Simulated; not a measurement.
# NaBiRb2Cl6, PBE: a self-consistent calculation at fixed positions

Program: an electronic-structure code (development build), plane waves with its own PAW datasets. The cell is a known structure type with other elements put in, then strained and with its atoms displaced. It was generated, and needn't be a real material.

## Input

Lengths are in Å, energies in eV and positions fractional. Keys for the starting density, mixing and convergence are left out.

```yaml
crystal:
  lattice:
    - [0.096724, 5.105313, 5.508254]
    - [5.429502, 0.189198, 5.41578]
    - [5.542641, 5.125979, 0.076058]
  atoms:
    - { symbol: Na, position: [0.98291, 0.01154, 0.047532] }
    - { symbol: Bi, position: [0.541967, 0.502222, 0.489074] }
    - { symbol: Rb, position: [0.231979, 0.268811, 0.268386] }
    - { symbol: Rb, position: [0.728847, 0.7855, 0.749459] }
    - { symbol: Cl, position: [0.717776, 0.238044, 0.273785] }
    - { symbol: Cl, position: [0.248655, 0.695612, 0.301681] }
    - { symbol: Cl, position: [0.215441, 0.778124, 0.72879] }
    - { symbol: Cl, position: [0.66812, 0.257895, 0.79802] }
    - { symbol: Cl, position: [0.239558, 0.239005, 0.766016] }
    - { symbol: Cl, position: [0.751986, 0.747359, 0.259474] }
kpoints:
  mp_grid: { grid: [3, 3, 3], shift: [0.5, 0.0, 0.0] }
magnetization:
  spin_polarized: false
scf:
  occupations: { method: cold, width: 0.031 }
  lower_state_search: "off"
hamiltonian:
  pseudopotentials: { kind: paw }
  xc: pbe
basis:
  ecutwfc: 420
```

## Result

- Free energy: -26908.5514 eV per cell, -2690.8551 eV per atom (its zero depends on the PAW datasets)
- Energy extrapolated to zero smearing: -26908.5514 eV per cell
- Valence electrons: 84
- k-points at the start of the run: 14
- Spin: not polarised

Electrons near each atom are the smooth valence density's integral over a sphere (radii in Å: Na 1.40, Bi 1.40, Rb 1.40, Cl 1.28). The spheres may overlap, only waves up to 11 Å⁻¹ are summed, and the values aren't ionic charges.

| Atom | Electrons |
|---|---|
| Na 1 | 8.38 |
| Bi 2 | 12.85 |
| Rb 3 | 7.43 |
| Rb 4 | 7.43 |
| Cl 5 | 6.25 |
| Cl 6 | 6.30 |
| Cl 7 | 6.19 |
| Cl 8 | 6.36 |
| Cl 9 | 6.21 |
| Cl 10 | 6.28 |

Long-wave Fourier components of the smooth valence density, as its integral over the cell times exp(-iG·r), in electrons:

| h k l | d, Å | Re | Im |
|---|---|---|---|
| 1 1 1 | 6.245 | -4.60 | 0.12 |
| 0 0 1 | 6.120 | -6.98 | -2.99 |
| 1 0 0 | 6.088 | -6.29 | 3.00 |
| 0 1 0 | 5.944 | -3.88 | -0.96 |
| 0 1 1 | 5.434 | 17.2 | -0.82 |
| 1 1 0 | 5.422 | 16.1 | 3.28 |
| 1 0 1 | 5.016 | 17.1 | -2.34 |
| 1 0 -1 | 3.846 | 15.6 | 3.48 |
| 1 2 1 | 3.830 | 16.9 | -6.55 |
| 1 1 2 | 3.762 | 17.1 | -7.02 |
| 2 1 1 | 3.743 | 17.4 | -5.23 |
| 0 1 -1 | 3.624 | 18.2 | -5.69 |
| 1 -1 0 | 3.614 | 18.1 | -1.40 |
| 1 2 2 | 3.296 | -1.53 | -2.77 |

This state isn't known to be the ground state.
